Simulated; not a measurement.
# Rh2O4, r2SCAN: a self-consistent calculation at fixed positions

Program: an electronic-structure code (development build), plane waves with its own PAW datasets. The cell is a known structure type with other elements put in, at an estimated volume. It was generated, and needn't be a real material.

## Input

Lengths are in Å, energies in eV and positions fractional. Keys for the starting density, mixing and convergence are left out.

```yaml
crystal:
  lattice:
    - [4.50721935, 0.0, 0.0]
    - [0.0, 4.50721935, 0.0]
    - [0.0, 0.0, 2.9628282]
  atoms:
    - { symbol: Rh, position: [0.0, 0.0, 0.0], spin: 5.0 }
    - { symbol: Rh, position: [0.5, 0.5, 0.5], spin: -5.0 }
    - { symbol: O, position: [0.304, 0.304, 0.0] }
    - { symbol: O, position: [0.696, 0.696, 0.0] }
    - { symbol: O, position: [0.804, 0.196, 0.5] }
    - { symbol: O, position: [0.196, 0.804, 0.5] }
kpoints:
  mp_grid: { grid: [4, 4, 6], shift: [0.5, 0.5, 0.5] }
magnetization:
  spin_polarized: true
scf:
  occupations: { method: fermi_dirac, width: 0.0453 }
hamiltonian:
  pseudopotentials: { kind: paw }
  xc: r2scan
basis:
  ecutwfc: 500
```

## Result

- Free energy: -15100.0520 eV per cell, -2516.6753 eV per atom (its zero depends on the PAW datasets)
- Energy extrapolated to zero smearing: -15100.0437 eV per cell
- Valence electrons: 58
- k-points at the start of the run: 18
- Spin: collinear
- Total spin moment of the cell: about -1.1 μB

Electrons near each atom are the smooth valence density's integral over a sphere (radii in Å: Rh 1.40, O 0.95). The spheres may overlap, only waves up to 11 Å⁻¹ are summed, and the values aren't ionic charges. The spin moments are the program's own, from other spheres that don't overlap.

| Atom | Electrons | Spin moment, μB |
|---|---|---|
| Rh 1 | 17.21 | -0.26 |
| Rh 2 | 17.21 | -0.26 |
| O 3 | 5.78 | -0.12 |
| O 4 | 5.78 | -0.12 |
| O 5 | 5.78 | -0.12 |
| O 6 | 5.78 | -0.12 |

Long-wave Fourier components of the smooth valence density, as its integral over the cell times exp(-iG·r), in electrons:

| h k l | d, Å | Re | Im |
|---|---|---|---|
| 1 1 0 | 3.187 | 23.9 | 0.00 |
| 1 -1 0 | 3.187 | 23.9 | 0.00 |
| 0 1 1 | 2.476 | 12.5 | 0.00 |
| 0 1 -1 | 2.476 | 12.5 | 0.00 |
| 1 0 1 | 2.476 | 12.5 | 0.00 |
| 1 0 -1 | 2.476 | 12.5 | 0.00 |
| 0 2 0 | 2.254 | 4.99 | 0.00 |
| 2 0 0 | 2.254 | 4.99 | 0.00 |
| 1 1 1 | 2.170 | -11.8 | 0.00 |
| 1 1 -1 | 2.170 | -11.8 | 0.00 |
| 1 -1 1 | 2.170 | 11.8 | 0.00 |
| 1 -1 -1 | 2.170 | 11.8 | 0.00 |
| 1 2 0 | 2.016 | 7.26 | 0.00 |
| 1 -2 0 | 2.016 | -7.26 | 0.00 |

This state isn't known to be the ground state.
